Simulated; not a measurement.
# Re8, PBE: a self-consistent calculation at fixed positions

Program: an electronic-structure code (development build), plane waves with its own PAW datasets. The cell is strained, with displaced atoms. It was generated, and needn't be a real material.

## Input

Lengths are in Å, energies in eV and positions fractional. Keys for the starting density, mixing and convergence are left out.

```yaml
crystal:
  lattice:
    - [-0.001379, 3.982542, 3.983956]
    - [5.986966, -1.993376, 3.7e-05]
    - [3.992966, 3.991719, -0.010555]
  atoms:
    - { symbol: Re, position: [0.993786, 0.994606, 0.011248] }
    - { symbol: Re, position: [0.986854, 0.985555, 0.514697] }
    - { symbol: Re, position: [0.503119, 0.504526, 0.245636] }
    - { symbol: Re, position: [0.491882, 0.506373, 0.75451] }
    - { symbol: Re, position: [0.494702, 0.990583, 0.014579] }
    - { symbol: Re, position: [0.496791, 0.001277, 0.506594] }
    - { symbol: Re, position: [0.995194, 0.49607, 0.251554] }
    - { symbol: Re, position: [0.007904, 0.508757, 0.741921] }
kpoints:
  mp_grid: { grid: [5, 4, 5], shift: [0.5, 0.5, 0.5] }
magnetization:
  spin_polarized: false
scf:
  occupations: { method: fermi_dirac }
  lower_state_search: "off"
hamiltonian:
  pseudopotentials: { kind: paw }
  xc: pbe
basis:
  ecutwfc: 420
```

## Result

- Free energy: -86943.7436 eV per cell, -10867.9680 eV per atom (its zero depends on the PAW datasets)
- Energy extrapolated to zero smearing: -86943.6229 eV per cell
- Valence electrons: 120
- k-points at the start of the run: 50
- Spin: not polarised

Electrons near each atom are the smooth valence density's integral over a sphere (radii in Å: Re 1.40). The spheres may overlap, only waves up to 11 Å⁻¹ are summed, and the values aren't ionic charges.

| Atom | Electrons |
|---|---|
| Re 1 | 13.71 |
| Re 2 | 13.75 |
| Re 3 | 13.74 |
| Re 4 | 13.73 |
| Re 5 | 13.72 |
| Re 6 | 13.74 |
| Re 7 | 13.72 |
| Re 8 | 13.75 |

Long-wave Fourier components of the smooth valence density, as its integral over the cell times exp(-iG·r), in electrons:

| h k l | d, Å | Re | Im |
|---|---|---|---|
| 0 1 1 | 4.818 | -1.02 | -0.19 |
| 1 0 1 | 4.808 | 0.41 | 0.19 |
| 0 1 0 | 4.612 | -0.04 | 3.18 |
| 1 -1 0 | 4.604 | -0.04 | 0.97 |
| 1 0 0 | 3.992 | -0.04 | 0.18 |
| 0 0 1 | 3.671 | -0.06 | -0.30 |
| 1 1 1 | 3.659 | -0.99 | -1.08 |
| 1 -1 1 | 3.074 | 0.37 | 1.17 |
| 0 2 1 | 3.072 | 1.55 | -0.12 |
| 1 1 2 | 2.823 | 0.03 | 1.19 |
| 1 -2 0 | 2.821 | 0.05 | -1.60 |
| 1 -1 -1 | 2.702 | 1.46 | 0.01 |
| 1 -2 -1 | 2.699 | -0.98 | 0.78 |
| 2 0 1 | 2.694 | 0.12 | -0.67 |

This state isn't known to be the ground state.
